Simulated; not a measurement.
# Pd2ErSi2, PBE: a self-consistent calculation at fixed positions

Program: an electronic-structure code (development build), plane waves with its own PAW datasets. The cell is a known structure type with other elements put in, then strained and with its atoms displaced. It was generated, and needn't be a real material.

## Input

Lengths are in Å, energies in eV and positions fractional. Keys for the starting density, mixing and convergence are left out.

```yaml
crystal:
  lattice:
    - [-0.052627, 4.157184, 0.024747]
    - [3.951325, -0.052627, -0.115562]
    - [2.087811, 2.022628, -5.138995]
  atoms:
    - { symbol: Pd, position: [0.760771, 0.267324, 0.511347], spin: 1.0 }
    - { symbol: Pd, position: [0.268092, 0.744697, 0.51491], spin: 1.0 }
    - { symbol: Er, position: [0.018549, 0.011695, 0.998597], spin: 3.0 }
    - { symbol: Si, position: [0.387806, 0.403364, 0.217096], spin: 0.0 }
    - { symbol: Si, position: [0.589959, 0.637281, 0.781621], spin: 0.0 }
kpoints:
  mp_grid: { grid: [5, 5, 4], shift: [0.0, 0.5, 0.5] }
magnetization:
  spin_polarized: true
scf:
  occupations: { method: fermi_dirac }
hamiltonian:
  pseudopotentials: { kind: paw }
  xc: pbe
basis:
  ecutwfc: 420
```

## Result

- Free energy: -27308.6470 eV per cell, -5461.7294 eV per atom (its zero depends on the PAW datasets)
- Energy extrapolated to zero smearing: -27308.5583 eV per cell
- Valence electrons: 66
- k-points at the start of the run: 50
- Spin: collinear
- Total spin moment of the cell: about 2.6 μB

Electrons near each atom are the smooth valence density's integral over a sphere (radii in Å: Pd 1.40, Er 1.40, Si 1.40). The spheres may overlap, only waves up to 11 Å⁻¹ are summed, and the values aren't ionic charges. The spin moments are the program's own, from other spheres that don't overlap.

| Atom | Electrons | Spin moment, μB |
|---|---|---|
| Pd 1 | 17.55 | 0.00 |
| Pd 2 | 17.55 | 0.00 |
| Er 3 | 19.94 | 2.60 |
| Si 4 | 3.70 | 0.00 |
| Si 5 | 3.92 | 0.00 |

Long-wave Fourier components of the smooth valence density, as the integral over the cell of the density times exp(-iG·r), in electrons:

| h k l | d, Å | Re | Im |
|---|---|---|---|
| 0 0 1 | 5.087 | -10.9 | 2.70 |
| 1 0 0 | 3.862 | 12.9 | -2.11 |
| 1 0 1 | 3.833 | 14.6 | -2.17 |
| 0 1 1 | 3.751 | 15.1 | -0.89 |
| 0 1 0 | 3.611 | 11.7 | -0.79 |
| 1 -1 0 | 2.899 | -6.50 | 1.01 |
| 1 1 1 | 2.826 | -6.24 | 2.07 |
| 0 1 2 | 2.647 | 12.7 | -0.59 |
| 1 0 -1 | 2.641 | 13.9 | -1.62 |
| 1 0 2 | 2.614 | 12.7 | -1.00 |
| 1 -1 -1 | 2.573 | 33.5 | -0.02 |
| 0 0 2 | 2.544 | 31.5 | -3.10 |
| 1 1 2 | 2.506 | 31.5 | -7.88 |
| 0 1 -1 | 2.503 | 14.7 | -1.03 |

This state isn't known to be the ground state. An open f shell has many self-consistent states, and a run often ends in a higher one.
